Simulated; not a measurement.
# NiFe, LDA: a self-consistent calculation at fixed positions

Program: an electronic-structure code (development build), plane waves with its own PAW datasets. The cell is a known structure type with other elements put in, at an estimated volume, with no exact symmetry. It was generated, and needn't be a real material.

## Input

Lengths are in Å, energies in eV and positions fractional. Keys for the starting density, mixing and convergence are left out.

```yaml
crystal:
  lattice:
    - [3.44528042, 1.97259275, 1.85127228]
    - [1.60628793, 3.69792893, 1.79459669]
    - [1.69957336, 1.92542297, 3.58219393]
  atoms:
    - { symbol: Ni, position: [0.988841565, 0.984955094, 0.024305946], spin: 1.82, spin_axis: [0.0, 0.0, 1.0] }
    - { symbol: Fe, position: [0.517620058, 0.501409287, 0.506033485], spin: 3.63, spin_axis: [1.0, 0.0, 0.0] }
kpoints:
  mp_grid: { grid: [8, 8, 8], shift: [0.5, 0.5, 0.5] }
magnetization:
  noncollinear: true
  spin_orbit: false
scf:
  occupations: { method: fermi_dirac }
hamiltonian:
  pseudopotentials: { kind: paw }
  xc: lda
basis:
  ecutwfc: 420
```

## Result

The moments were held by a constraint that the input above leaves out: spin_locking {"lock_directions": true}.

- Free energy: -10193.0423 eV per cell, -5096.5212 eV per atom (its zero depends on the PAW datasets)
- Energy extrapolated to zero smearing: -10192.9785 eV per cell
- Valence electrons: 34
- k-points at the start of the run: 256
- Spin: spinor wavefunctions
- Total spin moment of the cell: about (2.3, 0.0, 0.0) μB

Electrons near each atom are the smooth valence density's integral over a sphere (radii in Å: Ni 1.38, Fe 1.40). The spheres may overlap, only waves up to 11 Å⁻¹ are summed, and the values aren't ionic charges. The spin moments are the program's own, under a smooth weight round each atom that overlaps its neighbours', so an atom can show some of a neighbour's spin and they needn't add up to the total.

| Atom | Electrons | Spin moment (x, y, z), μB |
|---|---|---|
| Ni 1 | 17.98 | 0.04, 0.00, 0.00 |
| Fe 2 | 15.99 | 2.19, 0.00, 0.00 |

Long-wave Fourier components of the smooth valence density, as its integral over the cell times exp(-iG·r), in electrons:

| h k l | d, Å | Re | Im |
|---|---|---|---|
| 1 1 1 | 4.157 | 2.31 | 2.27 |
| 0 1 0 | 2.168 | 2.09 | 1.14 |
| 0 0 1 | 2.117 | 2.01 | -1.32 |
| 1 0 0 | 2.112 | 2.16 | 1.75 |
| 2 2 2 | 2.078 | 19.0 | -2.43 |
| 1 0 1 | 2.073 | 19.2 | -2.16 |
| 0 1 1 | 2.038 | 19.0 | -1.01 |
| 1 1 0 | 2.023 | 18.7 | 0.72 |
| 1 2 1 | 1.801 | 16.8 | -0.23 |
| 1 1 2 | 1.774 | 16.5 | -2.74 |
| 2 1 1 | 1.759 | 16.3 | -1.17 |
| 2 1 2 | 1.647 | 2.22 | 1.43 |
| 1 2 2 | 1.637 | 2.07 | 0.97 |
| 2 2 1 | 1.619 | 2.05 | 3.30 |
